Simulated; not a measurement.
# Zn2K3Cl7, a composed functional: a self-consistent calculation at fixed positions

Program: an electronic-structure code (development build), plane waves with its own PAW datasets. The cell is a known structure type with other elements put in, at an estimated volume. It was generated, and needn't be a real material.

## Input

Lengths are in Å, energies in eV and positions fractional. Keys for the starting density, mixing and convergence are left out.

```yaml
crystal:
  lattice:
    - [0.0, 4.615394, 0.0]
    - [4.615394, 0.0, 0.0]
    - [2.307697, 2.307697, -12.052506]
  atoms:
    - { symbol: Zn, position: [0.094, 0.094, 0.812] }
    - { symbol: Zn, position: [0.906, 0.906, 0.188] }
    - { symbol: K, position: [0.5, 0.5, 0.0] }
    - { symbol: Cl, position: [0.0, 0.0, 0.0] }
    - { symbol: Cl, position: [0.188, 0.188, 0.624] }
    - { symbol: Cl, position: [0.812, 0.812, 0.376] }
    - { symbol: K, position: [0.312, 0.312, 0.376] }
    - { symbol: K, position: [0.688, 0.688, 0.624] }
    - { symbol: Cl, position: [0.594, 0.094, 0.812] }
    - { symbol: Cl, position: [0.094, 0.594, 0.812] }
    - { symbol: Cl, position: [0.406, 0.906, 0.188] }
    - { symbol: Cl, position: [0.906, 0.406, 0.188] }
kpoints:
  mp_grid: { grid: [4, 4, 2], shift: [0.5, 0.5, 0.5] }
magnetization:
  spin_polarized: false
scf:
  occupations: { method: fermi_dirac }
  lower_state_search: "off"
hamiltonian:
  pseudopotentials: { kind: paw }
  xc: { exchange: slater, correlation: pbe }
basis:
  ecutwfc: 420
```

## Result

- Free energy: -18053.5142 eV per cell, -1504.4595 eV per atom (its zero depends on the PAW datasets)
- Energy extrapolated to zero smearing: -18053.5142 eV per cell
- Valence electrons: 100
- k-points at the start of the run: 10
- Spin: not polarised

Electrons near each atom are the smooth valence density's integral over a sphere (radii in Å: Zn 1.40, K 1.40, Cl 1.28). The spheres may overlap, only waves up to 11 Å⁻¹ are summed, and the values aren't ionic charges.

| Atom | Electrons |
|---|---|
| Zn 1 | 11.82 |
| Zn 2 | 11.82 |
| K 3 | 7.80 |
| Cl 4 | 6.29 |
| Cl 5 | 6.22 |
| Cl 6 | 6.22 |
| K 7 | 7.81 |
| K 8 | 7.81 |
| Cl 9 | 6.28 |
| Cl 10 | 6.28 |
| Cl 11 | 6.28 |
| Cl 12 | 6.28 |

Long-wave Fourier components of the smooth valence density, as its integral over the cell times exp(-iG·r), in electrons:

| h k l | d, Å | Re | Im |
|---|---|---|---|
| 0 0 1 | 12.053 | 12.6 | 0.00 |
| 0 0 2 | 6.026 | -18.4 | 0.00 |
| 0 1 0 | 4.533 | 13.9 | 0.00 |
| 0 1 1 | 4.533 | 13.9 | 0.00 |
| 1 0 0 | 4.533 | 13.9 | 0.00 |
| 1 0 1 | 4.533 | 13.9 | 0.00 |
| 0 0 3 | 4.018 | -8.67 | 0.00 |
| 0 1 2 | 4.002 | -2.63 | 0.00 |
| 0 1 -1 | 4.002 | -2.63 | 0.00 |
| 1 0 2 | 4.002 | -2.63 | 0.00 |
| 1 0 -1 | 4.002 | -2.63 | 0.00 |
| 0 1 3 | 3.334 | -21.5 | 0.00 |
| 0 1 -2 | 3.334 | -21.5 | 0.00 |
| 1 0 3 | 3.334 | -21.5 | 0.00 |

This state isn't known to be the ground state.
